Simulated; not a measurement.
# LaO6N3, a composed functional: a self-consistent calculation at fixed positions

Program: an electronic-structure code (development build), plane waves with its own PAW datasets. The cell is strained, with displaced atoms. It was generated, and needn't be a real material.

## Input

Lengths are in Å, energies in eV and positions fractional. Keys for the starting density, mixing and convergence are left out.

```yaml
crystal:
  lattice:
    - [5.313874, 3.113203, 1.349407]
    - [-5.314629, 3.089212, 1.406235]
    - [-0.021154, -6.190423, 1.350884]
  atoms:
    - { symbol: La, position: [0.297308, 0.285219, 0.278257] }
    - { symbol: O, position: [0.574255, 0.15618, 0.172519] }
    - { symbol: O, position: [0.157435, 0.565178, 0.15154] }
    - { symbol: O, position: [0.15246, 0.161623, 0.562926] }
    - { symbol: O, position: [0.567051, 0.828522, 0.826521] }
    - { symbol: O, position: [0.86494, 0.59831, 0.858082] }
    - { symbol: O, position: [0.869127, 0.868382, 0.610603] }
    - { symbol: "N", position: [0.392966, 0.864987, 0.860393] }
    - { symbol: "N", position: [0.886905, 0.438388, 0.889464] }
    - { symbol: "N", position: [0.907265, 0.920004, 0.456398] }
kpoints:
  mp_grid: { grid: [5, 5, 5], shift: [0.0, 0.5, 0.0] }
magnetization:
  spin_polarized: false
scf:
  occupations: { method: fermi_dirac }
  lower_state_search: "off"
hamiltonian:
  pseudopotentials: { kind: paw }
  xc:
    exchange: { pbe: { weight: 1.0, kappa: 1.23, mu: 0.229 } }
    correlation: lyp
basis:
  ecutwfc: 420
```

## Result

- Free energy: -10834.4101 eV per cell, -1083.4410 eV per atom (its zero depends on the PAW datasets)
- Energy extrapolated to zero smearing: -10834.4039 eV per cell
- Valence electrons: 62
- k-points at the start of the run: 63
- Spin: not polarised

Electrons near each atom are the smooth valence density's integral over a sphere (radii in Å: La 1.40, O 0.95, N 1.02). The spheres may overlap, only waves up to 11 Å⁻¹ are summed, and the values aren't ionic charges.

| Atom | Electrons |
|---|---|
| La 1 | 8.11 |
| O 2 | 5.85 |
| O 3 | 6.01 |
| O 4 | 6.12 |
| O 5 | 5.90 |
| O 6 | 6.23 |
| O 7 | 6.05 |
| N 8 | 5.61 |
| N 9 | 6.45 |
| N 10 | 6.35 |

Long-wave Fourier components of the smooth valence density, as its integral over the cell times exp(-iG·r), in electrons:

| h k l | d, Å | Re | Im |
|---|---|---|---|
| 1 0 -1 | 5.362 | 4.69 | -1.95 |
| 0 1 -1 | 5.341 | 4.65 | 0.67 |
| 1 -1 0 | 5.314 | 4.02 | -0.18 |
| 0 1 0 | 3.767 | 3.39 | 2.32 |
| 0 0 1 | 3.748 | 2.71 | 3.59 |
| 1 0 0 | 3.744 | 4.44 | 0.41 |
| 1 1 -2 | 3.097 | -9.63 | 2.44 |
| 1 1 -1 | 3.086 | -21.1 | -0.44 |
| 2 -1 -1 | 3.081 | -10.0 | -4.70 |
| 1 -1 -1 | 3.080 | -19.1 | -1.96 |
| 1 -2 1 | 3.069 | -10.1 | 3.35 |
| 1 -1 1 | 3.046 | -19.8 | -0.34 |
| 2 0 -2 | 2.681 | 14.2 | -0.69 |
| 0 2 -1 | 2.674 | 11.2 | -3.93 |

This state isn't known to be the ground state.
